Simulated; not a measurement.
# Ba2BiSbO6, LDA: a self-consistent calculation at fixed positions

Program: an electronic-structure code (development build), plane waves with its own PAW datasets. The cell is disordered. It was generated, and needn't be a real material.

## Input

Lengths are in Å, energies in eV and positions fractional. Keys for the starting density, mixing and convergence are left out.

```yaml
crystal:
  lattice:
    - [5.046199, -0.1897, 0.088295]
    - [-0.098932, 4.890025, 0.982763]
    - [-0.39087, 0.687301, 7.02879]
  atoms:
    - { symbol: Ba, position: [0.528432, 0.463606, 0.879] }
    - { symbol: Ba, position: [0.412228, 0.79476, 0.266323] }
    - { symbol: Bi, position: [0.913561, 0.949469, 0.970809] }
    - { symbol: Sb, position: [0.677097, 0.218997, 0.48879] }
    - { symbol: O, position: [0.016858, 0.971241, 0.654226] }
    - { symbol: O, position: [0.09368, 0.627844, 0.647056] }
    - { symbol: O, position: [0.209116, 0.292957, 0.603713] }
    - { symbol: O, position: [0.193279, 0.221637, 0.36869] }
    - { symbol: O, position: [0.413169, 0.012942, 0.744583] }
    - { symbol: O, position: [0.789704, 0.769754, 0.548097] }
kpoints:
  mp_grid: { grid: [4, 4, 3], shift: [0.0, 0.5, 0.5] }
magnetization:
  spin_polarized: false
scf:
  occupations: { method: fermi_dirac, width: 0.1486 }
  lower_state_search: "off"
hamiltonian:
  pseudopotentials: { kind: paw }
  xc: lda
basis:
  ecutwfc: 420
```

## Result

- Free energy: -33297.3704 eV per cell, -3329.7370 eV per atom (its zero depends on the PAW datasets)
- Energy extrapolated to zero smearing: -33297.1870 eV per cell
- Valence electrons: 86
- k-points at the start of the run: 24
- Spin: not polarised

Electrons near each atom are the smooth valence density's integral over a sphere (radii in Å: Ba 1.40, Bi 1.40, Sb 1.40, O 0.95). The spheres may overlap, only waves up to 11 Å⁻¹ are summed, and the values aren't ionic charges.

| Atom | Electrons |
|---|---|
| Ba 1 | 7.45 |
| Ba 2 | 7.46 |
| Bi 3 | 12.98 |
| Sb 4 | 13.02 |
| O 5 | 5.48 |
| O 6 | 5.39 |
| O 7 | 5.39 |
| O 8 | 5.41 |
| O 9 | 5.48 |
| O 10 | 5.49 |

Long-wave Fourier components of the smooth valence density, as the integral over the cell of the density times exp(-iG·r), in electrons:

| h k l | d, Å | Re | Im |
|---|---|---|---|
| 0 0 1 | 6.762 | -16.0 | 14.8 |
| 1 0 0 | 5.042 | 2.47 | 3.09 |
| 0 1 0 | 4.767 | 15.6 | -4.08 |
| 0 1 1 | 4.572 | 2.21 | 14.0 |
| 1 0 -1 | 4.096 | 2.10 | -4.58 |
| 1 0 1 | 3.990 | 1.20 | 6.54 |
| 1 -1 0 | 3.541 | 9.58 | -1.74 |
| 1 -1 -1 | 3.492 | 3.34 | -2.08 |
| 0 1 -1 | 3.452 | 4.15 | 8.91 |
| 1 1 0 | 3.392 | 5.20 | 10.8 |
| 0 0 2 | 3.381 | 11.1 | -1.64 |
| 1 1 1 | 3.290 | 0.37 | -1.53 |
| 0 1 2 | 3.237 | 10.4 | -8.04 |
| 1 -1 1 | 2.872 | 14.3 | 5.28 |

This state isn't known to be the ground state.
